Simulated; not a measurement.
# Fe7Au2Ni2, r2SCAN +U: a self-consistent calculation at fixed positions

Program: an electronic-structure code (development build), plane waves with its own PAW datasets. The cell is a known structure type with other elements put in, then strained and with its atoms displaced. It was generated, and needn't be a real material.

## Input

Lengths are in Å, energies in eV and positions fractional. Keys for the starting density, mixing and convergence are left out.

```yaml
crystal:
  lattice:
    - [-0.00236, 3.053494, -0.000897]
    - [6.111522, -1.532569, 3.749755]
    - [6.111167, 1.523132, -3.753015]
  atoms:
    - { symbol: Fe, position: [0.311903, 0.822093, 0.175302] }
    - { symbol: Fe, position: [0.941705, 0.125821, 0.251578] }
    - { symbol: Fe, position: [0.940831, 0.754535, 0.875623] }
    - { symbol: Fe, position: [0.596996, 0.726205, 0.553573] }
    - { symbol: Fe, position: [0.576775, 0.438552, 0.26994] }
    - { symbol: Fe, position: [0.719204, 0.110774, 0.630985] }
    - { symbol: Fe, position: [0.726896, 0.362869, 0.894818] }
    - { symbol: Au, position: [0.113336, 0.082839, 0.923359] }
    - { symbol: Au, position: [0.987144, 0.473469, 0.520965] }
    - { symbol: Ni, position: [0.258925, 0.991998, 0.483041] }
    - { symbol: Ni, position: [0.246176, 0.512415, 0.014154] }
kpoints:
  mp_grid: { grid: [6, 3, 3], shift: [0.5, 0.5, 0.5] }
magnetization:
  spin_polarized: false
scf:
  occupations: { method: fermi_dirac, width: 0.078 }
  lower_state_search: "off"
hamiltonian:
  pseudopotentials: { kind: paw }
  xc: r2scan
  hubbard:
    projectors: all-electron-ortho-atomic
    sites: [{ species: Ni, l: d, u_eff: 1.77 }]
basis:
  ecutwfc: 500
```

## Result

- Free energy: -69401.0890 eV per cell, -6309.1899 eV per atom (its zero depends on the PAW datasets)
- Energy extrapolated to zero smearing: -69400.7789 eV per cell
- Valence electrons: 186
- k-points at the start of the run: 27
- Spin: not polarised

Electrons near each atom are the smooth valence density's integral over a sphere (radii in Å: Fe 1.40, Au 1.40, Ni 1.38). The spheres may overlap, only waves up to 11 Å⁻¹ are summed, and the values aren't ionic charges.

| Atom | Electrons |
|---|---|
| Fe 1 | 15.58 |
| Fe 2 | 16.06 |
| Fe 3 | 15.90 |
| Fe 4 | 15.77 |
| Fe 5 | 15.88 |
| Fe 6 | 16.09 |
| Fe 7 | 16.07 |
| Au 8 | 18.33 |
| Au 9 | 18.32 |
| Ni 10 | 18.52 |
| Ni 11 | 18.48 |

Eigenvalues of the Hubbard occupation matrices (for one spin):

- Ni 10 3d: 0.83 0.85 0.88 0.91 0.94
- Ni 11 3d: 0.83 0.84 0.87 0.92 0.94

Long-wave Fourier components of the smooth valence density, as its integral over the cell times exp(-iG·r), in electrons:

| h k l | d, Å | Re | Im |
|---|---|---|---|
| 0 0 1 | 6.395 | 1.09 | -0.63 |
| 0 1 0 | 6.392 | 1.11 | -3.16 |
| 0 1 1 | 6.111 | -13.4 | 0.58 |
| 0 1 -1 | 3.751 | -11.8 | -5.41 |
| 0 1 2 | 3.581 | 0.59 | 6.34 |
| 0 2 1 | 3.579 | 0.00 | -4.91 |
| 0 0 2 | 3.198 | 27.6 | 5.13 |
| 0 2 0 | 3.196 | 24.0 | -4.38 |
| 0 2 2 | 3.056 | 17.1 | -1.58 |
| 1 -1 0 | 2.963 | -6.47 | -3.85 |
| 1 0 1 | 2.961 | -6.37 | -4.45 |
| 1 -1 1 | 2.829 | 17.0 | -5.17 |
| 1 0 0 | 2.828 | 12.8 | -1.79 |
| 1 -2 0 | 2.568 | 4.21 | -8.20 |

This state isn't known to be the ground state.
